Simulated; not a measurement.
# Co4As4Te4, PBE: a self-consistent calculation at fixed positions

Program: an electronic-structure code (development build), plane waves with its own PAW datasets. The cell is a known structure type with other elements put in, then strained and with its atoms displaced. It was generated, and needn't be a real material.

## Input

Lengths are in Å, energies in eV and positions fractional. Keys for the starting density, mixing and convergence are left out.

```yaml
crystal:
  lattice:
    - [6.830313, -0.060296, 0.080719]
    - [-0.032377, 3.724093, -0.093988]
    - [0.105852, -0.229536, 8.838252]
  atoms:
    - { symbol: Co, position: [0.234788, 0.17278, 0.32072] }
    - { symbol: Co, position: [0.220431, 0.733373, 0.832347] }
    - { symbol: Co, position: [0.716031, 0.195893, 0.136834] }
    - { symbol: Co, position: [0.773914, 0.738649, 0.682227] }
    - { symbol: As, position: [0.054969, 0.2405, 0.025075] }
    - { symbol: As, position: [0.403669, 0.747716, 0.528711] }
    - { symbol: As, position: [0.61833, 0.256858, 0.452967] }
    - { symbol: As, position: [0.907694, 0.753754, 0.985511] }
    - { symbol: Te, position: [0.120085, 0.315193, 0.657309] }
    - { symbol: Te, position: [0.436968, 0.741468, 0.131503] }
    - { symbol: Te, position: [0.601882, 0.264875, 0.874327] }
    - { symbol: Te, position: [0.869293, 0.775118, 0.321891] }
kpoints:
  mp_grid: { grid: [3, 5, 2], shift: [0.0, 0.0, 0.5] }
magnetization:
  spin_polarized: false
scf:
  occupations: { method: fermi_dirac }
  lower_state_search: "off"
hamiltonian:
  pseudopotentials: { kind: paw }
  xc: pbe
basis:
  ecutwfc: 420
```

## Result

- Free energy: -67840.9866 eV per cell, -5653.4155 eV per atom (its zero depends on the PAW datasets)
- Energy extrapolated to zero smearing: -67840.7888 eV per cell
- Valence electrons: 192
- k-points at the start of the run: 15
- Spin: not polarised

Electrons near each atom are the smooth valence density's integral over a sphere (radii in Å: Co 1.39, As 1.40, Te 1.40). The spheres may overlap, only waves up to 11 Å⁻¹ are summed, and the values aren't ionic charges.

| Atom | Electrons |
|---|---|
| Co 1 | 16.24 |
| Co 2 | 16.73 |
| Co 3 | 16.99 |
| Co 4 | 16.25 |
| As 5 | 14.65 |
| As 6 | 14.08 |
| As 7 | 14.14 |
| As 8 | 14.78 |
| Te 9 | 14.21 |
| Te 10 | 14.13 |
| Te 11 | 14.12 |
| Te 12 | 14.12 |

Long-wave Fourier components of the smooth valence density, as its integral over the cell times exp(-iG·r), in electrons:

| h k l | d, Å | Re | Im |
|---|---|---|---|
| 0 0 1 | 8.828 | 11.4 | -1.90 |
| 1 0 0 | 6.828 | 2.01 | 7.77 |
| 1 0 1 | 5.463 | 21.6 | 14.1 |
| 1 0 -1 | 5.342 | 8.97 | 0.08 |
| 0 0 2 | 4.414 | 3.07 | -2.24 |
| 1 0 2 | 3.747 | 7.02 | 7.21 |
| 0 1 0 | 3.720 | 4.70 | 3.12 |
| 1 0 -2 | 3.668 | -19.4 | 4.23 |
| 0 1 -1 | 3.492 | 21.7 | 14.8 |
| 2 0 0 | 3.414 | -23.1 | -9.26 |
| 0 1 1 | 3.367 | -17.8 | -18.1 |
| 1 -1 0 | 3.290 | -0.64 | -0.83 |
| 1 1 0 | 3.244 | 0.48 | 4.58 |
| 2 0 1 | 3.209 | 27.8 | -7.66 |

This state isn't known to be the ground state.
